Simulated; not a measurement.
# Se2Li5, PBEsol: a self-consistent calculation at fixed positions

Program: an electronic-structure code (development build), plane waves with its own PAW datasets. The cell is a known structure type with other elements put in, at an estimated volume. It was generated, and needn't be a real material.

## Input

Lengths are in Å, energies in eV and positions fractional. Keys for the starting density, mixing and convergence are left out.

```yaml
crystal:
  lattice:
    - [2.352113, 4.073979, 0.0]
    - [-2.352113, 4.073979, 0.0]
    - [0.0, -2.715986, 6.560112]
  atoms:
    - { symbol: Se, position: [0.0727, 0.0727, 0.2181] }
    - { symbol: Se, position: [0.9273, 0.9273, 0.7819] }
    - { symbol: Li, position: [0.5, 0.5, 0.5] }
    - { symbol: Li, position: [0.21, 0.21, 0.63] }
    - { symbol: Li, position: [0.79, 0.79, 0.37] }
    - { symbol: Li, position: [0.352, 0.352, 0.056] }
    - { symbol: Li, position: [0.648, 0.648, 0.944] }
kpoints:
  mp_grid: { grid: [5, 5, 3], shift: [0.5, 0.5, 0.5] }
magnetization:
  spin_polarized: false
scf:
  occupations: { method: fermi_dirac, width: 0.0109 }
  lower_state_search: "off"
hamiltonian:
  pseudopotentials: { kind: paw }
  xc: pbesol
basis:
  ecutwfc: 420
```

## Result

- Free energy: -11867.8631 eV per cell, -1695.4090 eV per atom (its zero depends on the PAW datasets)
- Energy extrapolated to zero smearing: -11867.8620 eV per cell
- Valence electrons: 47
- k-points at the start of the run: 24
- Spin: not polarised

Electrons near each atom are the smooth valence density's integral over a sphere (radii in Å: Se 1.40, Li 1.40). The spheres may overlap, only waves up to 11 Å⁻¹ are summed, and the values aren't ionic charges.

| Atom | Electrons |
|---|---|
| Se 1 | 14.90 |
| Se 2 | 14.90 |
| Li 3 | 2.43 |
| Li 4 | 2.59 |
| Li 5 | 2.59 |
| Li 6 | 2.49 |
| Li 7 | 2.49 |

Long-wave Fourier components of the smooth valence density, as its integral over the cell times exp(-iG·r), in electrons:

| h k l | d, Å | Re | Im |
|---|---|---|---|
| 0 0 1 | 6.560 | 4.52 | 0.00 |
| 0 1 0 | 3.989 | 19.3 | 0.00 |
| 1 0 0 | 3.989 | 19.3 | 0.00 |
| 1 1 -1 | 3.989 | 19.4 | 0.00 |
| 1 1 0 | 3.764 | 12.4 | 0.00 |
| 0 1 -1 | 3.764 | 12.3 | 0.00 |
| 1 0 -1 | 3.764 | 12.3 | 0.00 |
| 0 0 2 | 3.280 | -16.7 | 0.00 |
| 0 1 1 | 3.138 | -5.03 | 0.00 |
| 1 0 1 | 3.138 | -5.03 | 0.00 |
| 1 1 -2 | 3.138 | -5.03 | 0.00 |
| 0 1 -2 | 2.831 | -11.8 | 0.00 |
| 1 0 -2 | 2.831 | -11.8 | 0.00 |
| 1 1 1 | 2.831 | -11.8 | 0.00 |

This state isn't known to be the ground state.
